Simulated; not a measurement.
# Ir2Si2Sr, PBE with spin-orbit coupling: a self-consistent calculation at fixed positions

Program: an electronic-structure code (development build), plane waves with its own PAW datasets. The cell is a known structure type with other elements put in, then strained and with its atoms displaced. It was generated, and needn't be a real material.

## Input

Lengths are in Å, energies in eV and positions fractional. Keys for the starting density, mixing and convergence are left out.

```yaml
crystal:
  lattice:
    - [-0.002836, 3.891223, -0.0062]
    - [4.048322, -0.002836, 0.033948]
    - [1.973538, 1.95318, -5.775159]
  atoms:
    - { symbol: Ir, position: [0.763785, 0.255126, 0.506466], spin: 1, spin_axis: [0.30798, 0.3048, -0.90124] }
    - { symbol: Ir, position: [0.24014, 0.741062, 0.508375], spin: 1, spin_axis: [0.30798, 0.3048, -0.90124] }
    - { symbol: Si, position: [0.343303, 0.390906, 0.234486] }
    - { symbol: Si, position: [0.658807, 0.620237, 0.756131] }
    - { symbol: Sr, position: [0.981969, 0.991989, 0.027313] }
kpoints:
  mp_grid: { grid: [5, 5, 3], shift: [0.5, 0.5, 0.0] }
magnetization:
  noncollinear: true
  spin_orbit: true
scf:
  occupations: { method: fermi_dirac, width: 0.0218 }
hamiltonian:
  pseudopotentials: { kind: paw_fr }
  xc: pbe
basis:
  ecutwfc: 420
```

## Result

- Free energy: -28753.5904 eV per cell, -5750.7181 eV per atom (its zero depends on the PAW datasets)
- Energy extrapolated to zero smearing: -28753.5885 eV per cell
- Valence electrons: 52
- k-points at the start of the run: 75
- Spin: spinor wavefunctions, with every site's spin moment under 0.01 μB

Electrons near each atom are the smooth valence density's integral over a sphere (radii in Å: Ir 1.40, Si 1.40, Sr 1.40). The spheres may overlap, only waves up to 11 Å⁻¹ are summed, and the values aren't ionic charges.

| Atom | Electrons |
|---|---|
| Ir 1 | 16.12 |
| Ir 2 | 16.13 |
| Si 3 | 3.66 |
| Si 4 | 3.80 |
| Sr 5 | 8.17 |

Long-wave Fourier components of the smooth valence density, as its integral over the cell times exp(-iG·r), in electrons:

| h k l | d, Å | Re | Im |
|---|---|---|---|
| 0 0 1 | 5.788 | -21.2 | 0.04 |
| 0 1 0 | 3.841 | 2.15 | 0.38 |
| 0 1 1 | 3.801 | 4.26 | -0.73 |
| 1 0 1 | 3.692 | 1.16 | -0.31 |
| 1 0 0 | 3.685 | 5.68 | 0.64 |
| 0 0 2 | 2.894 | 21.1 | -3.40 |
| 0 1 -1 | 2.817 | 6.19 | 0.92 |
| 1 -1 0 | 2.807 | -12.6 | 0.77 |
| 1 1 1 | 2.803 | -12.4 | 0.81 |
| 0 1 2 | 2.770 | 4.50 | -1.12 |
| 1 0 2 | 2.744 | 5.81 | -1.01 |
| 1 0 -1 | 2.736 | 3.69 | 1.04 |
| 1 -1 1 | 2.540 | 20.4 | -1.53 |
| 1 1 0 | 2.532 | 19.6 | 0.59 |

This state isn't known to be the ground state.
